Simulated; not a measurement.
# Mg2W2O8, PBE +U: a self-consistent calculation at fixed positions

Program: an electronic-structure code (development build), plane waves with its own PAW datasets. The cell matches entry 9013903 of the Crystallography Open Database, at 1.049 times its volume per atom.

## Input

Lengths are in Å, energies in eV and positions fractional. Keys for the starting density, mixing and convergence are left out.

```yaml
crystal:
  lattice:
    - [4.76996628, 0.0, 0.0]
    - [0.0, 5.77414832, 0.0]
    - [-0.08140946, 0.0, 5.01527157]
  atoms:
    - { symbol: Mg, position: [0.5, 0.675, 0.25] }
    - { symbol: Mg, position: [0.5, 0.325, 0.75] }
    - { symbol: W, position: [0.0, 0.1818, 0.25] }
    - { symbol: W, position: [0.0, 0.8182, 0.75] }
    - { symbol: O, position: [0.22, 0.106, 0.935] }
    - { symbol: O, position: [0.78, 0.106, 0.565] }
    - { symbol: O, position: [0.78, 0.894, 0.065] }
    - { symbol: O, position: [0.22, 0.894, 0.435] }
    - { symbol: O, position: [0.255, 0.377, 0.401] }
    - { symbol: O, position: [0.745, 0.377, 0.099] }
    - { symbol: O, position: [0.745, 0.623, 0.599] }
    - { symbol: O, position: [0.255, 0.623, 0.901] }
kpoints:
  mp_grid: { grid: [4, 3, 4], shift: [0.5, 0.5, 0.0] }
magnetization:
  spin_polarized: true
scf:
  occupations: { method: fermi_dirac }
hamiltonian:
  pseudopotentials: { kind: paw }
  xc: pbe
  hubbard:
    projectors: atomic
    sites: [{ species: W, l: d, u: 4.14, j: 0.68 }]
basis:
  ecutwfc: 420
```

## Result

- Free energy: -29157.7356 eV per cell, -2429.8113 eV per atom (its zero depends on the PAW datasets)
- Energy extrapolated to zero smearing: -29157.7356 eV per cell
- Valence electrons: 96
- k-points at the start of the run: 16
- Spin: collinear, with every site's spin moment under 0.01 μB

Electrons near each atom are the smooth valence density's integral over a sphere (radii in Å: Mg 1.40, W 1.40, O 0.95). The spheres may overlap, only waves up to 11 Å⁻¹ are summed, and the values aren't ionic charges.

| Atom | Electrons |
|---|---|
| Mg 1 | 9.36 |
| Mg 2 | 9.36 |
| W 3 | 13.32 |
| W 4 | 13.32 |
| O 5 | 5.75 |
| O 6 | 5.75 |
| O 7 | 5.75 |
| O 8 | 5.75 |
| O 9 | 5.77 |
| O 10 | 5.77 |
| O 11 | 5.77 |
| O 12 | 5.77 |

Long-wave Fourier components of the smooth valence density, as its integral over the cell times exp(-iG·r), in electrons:

| h k l | d, Å | Re | Im |
|---|---|---|---|
| 0 1 0 | 5.774 | 3.00 | 0.00 |
| 1 0 0 | 4.769 | 7.19 | 0.00 |
| 0 1 1 | 3.786 | -5.46 | 0.00 |
| 0 1 -1 | 3.786 | 5.46 | 0.00 |
| 1 1 0 | 3.677 | 17.4 | 0.00 |
| 1 -1 0 | 3.677 | 17.4 | 0.00 |
| 1 1 -1 | 2.983 | 24.5 | 0.00 |
| 1 -1 -1 | 2.983 | -24.5 | 0.00 |
| 1 1 1 | 2.948 | -23.9 | 0.00 |
| 1 -1 1 | 2.948 | 23.9 | 0.00 |
| 0 2 0 | 2.887 | -12.6 | 0.00 |
| 0 0 2 | 2.508 | -8.70 | 0.00 |
| 0 2 1 | 2.502 | -4.04 | 0.00 |
| 0 2 -1 | 2.502 | 4.04 | 0.00 |

This state isn't known to be the ground state.
